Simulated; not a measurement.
# Pd4Pb2La4, r2SCAN: a self-consistent calculation at fixed positions

Program: an electronic-structure code (development build), plane waves with its own PAW datasets. The cell is strained, with displaced atoms. It was generated, and needn't be a real material.

## Input

Lengths are in Å, energies in eV and positions fractional. Keys for the starting density, mixing and convergence are left out.

```yaml
crystal:
  lattice:
    - [7.950951, -0.03496, -0.069293]
    - [-0.03496, 8.046011, -0.029812]
    - [-0.034282, -0.014749, 3.937771]
  atoms:
    - { symbol: Pd, position: [0.364034, 0.877318, 0.995283] }
    - { symbol: Pd, position: [0.121045, 0.387163, 0.025263] }
    - { symbol: Pd, position: [0.607342, 0.120546, 0.989817] }
    - { symbol: Pd, position: [0.8656, 0.626681, 0.999994] }
    - { symbol: Pb, position: [0.996216, 0.003943, 0.011341] }
    - { symbol: Pb, position: [0.503011, 0.497944, 0.998257] }
    - { symbol: La, position: [0.188022, 0.673315, 0.500367] }
    - { symbol: La, position: [0.321682, 0.181473, 0.506818] }
    - { symbol: La, position: [0.819148, 0.320353, 0.495426] }
    - { symbol: La, position: [0.674403, 0.821266, 0.50378] }
kpoints:
  mp_grid: { grid: [3, 3, 5], shift: [0.0, 0.0, 0.5] }
magnetization:
  spin_polarized: false
scf:
  occupations: { method: fermi_dirac }
  lower_state_search: "off"
hamiltonian:
  pseudopotentials: { kind: paw }
  xc: r2scan
basis:
  ecutwfc: 500
```

## Result

- Free energy: -76852.5118 eV per cell, -7685.2512 eV per atom (its zero depends on the PAW datasets)
- Energy extrapolated to zero smearing: -76852.4145 eV per cell
- Valence electrons: 144
- k-points at the start of the run: 23
- Spin: not polarised

Electrons near each atom are the smooth valence density's integral over a sphere (radii in Å: Pd 1.40, Pb 1.40, La 1.40). The spheres may overlap, only waves up to 11 Å⁻¹ are summed, and the values aren't ionic charges.

| Atom | Electrons |
|---|---|
| Pd 1 | 17.39 |
| Pd 2 | 17.37 |
| Pd 3 | 17.38 |
| Pd 4 | 17.36 |
| Pb 5 | 12.09 |
| Pb 6 | 12.12 |
| La 7 | 8.23 |
| La 8 | 8.22 |
| La 9 | 8.20 |
| La 10 | 8.21 |

Long-wave Fourier components of the smooth valence density, as its integral over the cell times exp(-iG·r), in electrons:

| h k l | d, Å | Re | Im |
|---|---|---|---|
| 0 1 0 | 8.046 | -0.63 | 0.53 |
| 1 0 0 | 7.950 | -1.68 | -0.94 |
| 1 -1 0 | 5.680 | -15.1 | -1.61 |
| 1 1 0 | 5.630 | -15.7 | -0.24 |
| 0 2 0 | 4.023 | 7.61 | -0.54 |
| 2 0 0 | 3.975 | 4.34 | 0.40 |
| 0 0 1 | 3.937 | 51.4 | -1.24 |
| 1 -2 0 | 3.602 | -21.5 | -2.73 |
| 1 2 0 | 3.577 | 23.3 | 0.45 |
| 2 -1 0 | 3.576 | 23.6 | 6.69 |
| 1 0 -1 | 3.553 | 1.13 | 3.07 |
| 2 1 0 | 3.551 | -19.8 | -3.70 |
| 0 1 -1 | 3.547 | 1.22 | -1.07 |
| 0 1 1 | 3.526 | -1.03 | 2.83 |

This state isn't known to be the ground state.
